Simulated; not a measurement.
# NZnLi, PBE0: a self-consistent calculation at fixed positions

Program: an electronic-structure code (development build), plane waves with its own PAW datasets. The cell matches entry 1528616 of the Crystallography Open Database, at 1.046 times its volume per atom.

## Input

Lengths are in Å, energies in eV and positions fractional. Keys for the starting density, mixing and convergence are left out.

```yaml
crystal:
  lattice:
    - [0.0, 2.474912, 2.474912]
    - [2.474912, 0.0, 2.474912]
    - [2.474912, 2.474912, 0.0]
  atoms:
    - { symbol: "N", position: [0.0, 0.0, 0.0] }
    - { symbol: Zn, position: [0.75, 0.75, 0.75] }
    - { symbol: Li, position: [0.25, 0.25, 0.25] }
kpoints:
  mp_grid: { grid: [4, 4, 4], shift: [0, 0, 0] }
magnetization:
  spin_polarized: false
scf:
  occupations: { method: fermi_dirac, width: 0.1099 }
hamiltonian:
  pseudopotentials: { kind: paw }
  xc: pbe0
basis:
  ecutwfc: 420
```

## Result

The hybrid ran on the mesh above. Its free energy and density were then corrected to a 6×6×6 mesh, by adding the change that a PBE run showed between the two meshes.

- Free energy: -3908.5682 eV per cell, -1302.8561 eV per atom (its zero depends on the PAW datasets)
- Valence electrons: 20
- k-points at the start of the run: 8
- Spin: not polarised

Electrons near each atom are the smooth valence density's integral over a sphere (radii in Å: N 1.02, Zn 1.40, Li 1.40). The spheres may overlap, only waves up to 11 Å⁻¹ are summed, and the values aren't ionic charges.

| Atom | Electrons |
|---|---|
| N 1 | 4.82 |
| Zn 2 | 11.60 |
| Li 3 | 3.51 |

Long-wave Fourier components of the smooth valence density, as its integral over the cell times exp(-iG·r), in electrons:

| h k l | d, Å | Re | Im |
|---|---|---|---|
| 0 0 1 | 2.858 | 3.38 | 6.38 |
| 0 1 0 | 2.858 | 3.38 | 6.38 |
| 1 0 0 | 2.858 | 3.38 | 6.38 |
| 1 1 1 | 2.858 | 3.38 | -6.38 |
| 0 1 1 | 2.475 | -6.40 | 0.00 |
| 1 0 1 | 2.475 | -6.40 | 0.00 |
| 1 1 0 | 2.475 | -6.40 | 0.00 |
| 1 2 1 | 1.750 | 8.60 | 0.00 |
| 2 1 1 | 1.750 | 8.60 | 0.00 |
| 0 1 -1 | 1.750 | 8.60 | 0.00 |
| 1 0 -1 | 1.750 | 8.60 | 0.00 |
| 1 1 2 | 1.750 | 8.60 | 0.00 |
| 1 -1 0 | 1.750 | 8.60 | 0.00 |
| 0 1 2 | 1.492 | 0.92 | -3.67 |

This state isn't known to be the ground state.
